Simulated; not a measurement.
# LaCsNb2O7, a composed functional: a self-consistent calculation at fixed positions

Program: an electronic-structure code (development build), plane waves with its own PAW datasets. The cell matches entry 2004917 of the Crystallography Open Database, at 1.018 times its volume per atom.

## Input

Lengths are in Å, energies in eV and positions fractional. Keys for the starting density, mixing and convergence are left out.

```yaml
crystal:
  lattice:
    - [3.931699, 0.0, 0.0]
    - [0.0, 3.931699, 0.0]
    - [0.0, 0.0, 11.227676]
  atoms:
    - { symbol: La, position: [0.0, 0.0, 0.0] }
    - { symbol: Cs, position: [0.0, 0.0, 0.5] }
    - { symbol: Nb, position: [0.5, 0.5, 0.20139] }
    - { symbol: Nb, position: [0.5, 0.5, 0.79861] }
    - { symbol: O, position: [0.0, 0.5, 0.1634] }
    - { symbol: O, position: [0.5, 0.0, 0.1634] }
    - { symbol: O, position: [0.0, 0.5, 0.8366] }
    - { symbol: O, position: [0.5, 0.0, 0.8366] }
    - { symbol: O, position: [0.5, 0.5, 0.3569] }
    - { symbol: O, position: [0.5, 0.5, 0.6431] }
    - { symbol: O, position: [0.5, 0.5, 0.0] }
kpoints:
  mp_grid: { grid: [5, 5, 2], shift: [0.0, 0.0, 0.5] }
magnetization:
  spin_polarized: false
scf:
  occupations: { method: fermi_dirac }
  lower_state_search: "off"
hamiltonian:
  pseudopotentials: { kind: paw }
  xc:
    exchange: { pbe: { weight: 1.0, kappa: 0.515, mu: 0.2414 } }
    correlation: pbe
basis:
  ecutwfc: 420
```

## Result

- Free energy: -25040.0576 eV per cell, -2276.3689 eV per atom (its zero depends on the PAW datasets)
- Energy extrapolated to zero smearing: -25040.0575 eV per cell
- Valence electrons: 88
- k-points at the start of the run: 6
- Spin: not polarised

Electrons near each atom are the smooth valence density's integral over a sphere (radii in Å: La 1.40, Cs 1.40, Nb 1.40, O 0.95). The spheres may overlap, only waves up to 11 Å⁻¹ are summed, and the values aren't ionic charges.

| Atom | Electrons |
|---|---|
| La 1 | 8.09 |
| Cs 2 | 6.67 |
| Nb 3 | 12.27 |
| Nb 4 | 12.27 |
| O 5 | 5.76 |
| O 6 | 5.76 |
| O 7 | 5.76 |
| O 8 | 5.76 |
| O 9 | 5.74 |
| O 10 | 5.74 |
| O 11 | 5.68 |

Long-wave Fourier components of the smooth valence density, as its integral over the cell times exp(-iG·r), in electrons:

| h k l | d, Å | Re | Im |
|---|---|---|---|
| 0 0 1 | 11.228 | 20.0 | 0.00 |
| 0 0 2 | 5.614 | -9.93 | 0.00 |
| 0 1 0 | 3.932 | -22.0 | 0.00 |
| 1 0 0 | 3.932 | -22.0 | 0.00 |
| 0 0 3 | 3.743 | -17.5 | 0.00 |
| 0 1 1 | 3.711 | -2.46 | 0.00 |
| 0 1 -1 | 3.711 | -2.46 | 0.00 |
| 1 0 1 | 3.711 | -2.46 | 0.00 |
| 1 0 -1 | 3.711 | -2.46 | 0.00 |
| 0 1 2 | 3.220 | 16.9 | 0.00 |
| 0 1 -2 | 3.220 | 16.9 | 0.00 |
| 1 0 2 | 3.220 | 16.9 | 0.00 |
| 1 0 -2 | 3.220 | 16.9 | 0.00 |
| 0 0 4 | 2.807 | -2.83 | 0.00 |

This state isn't known to be the ground state.
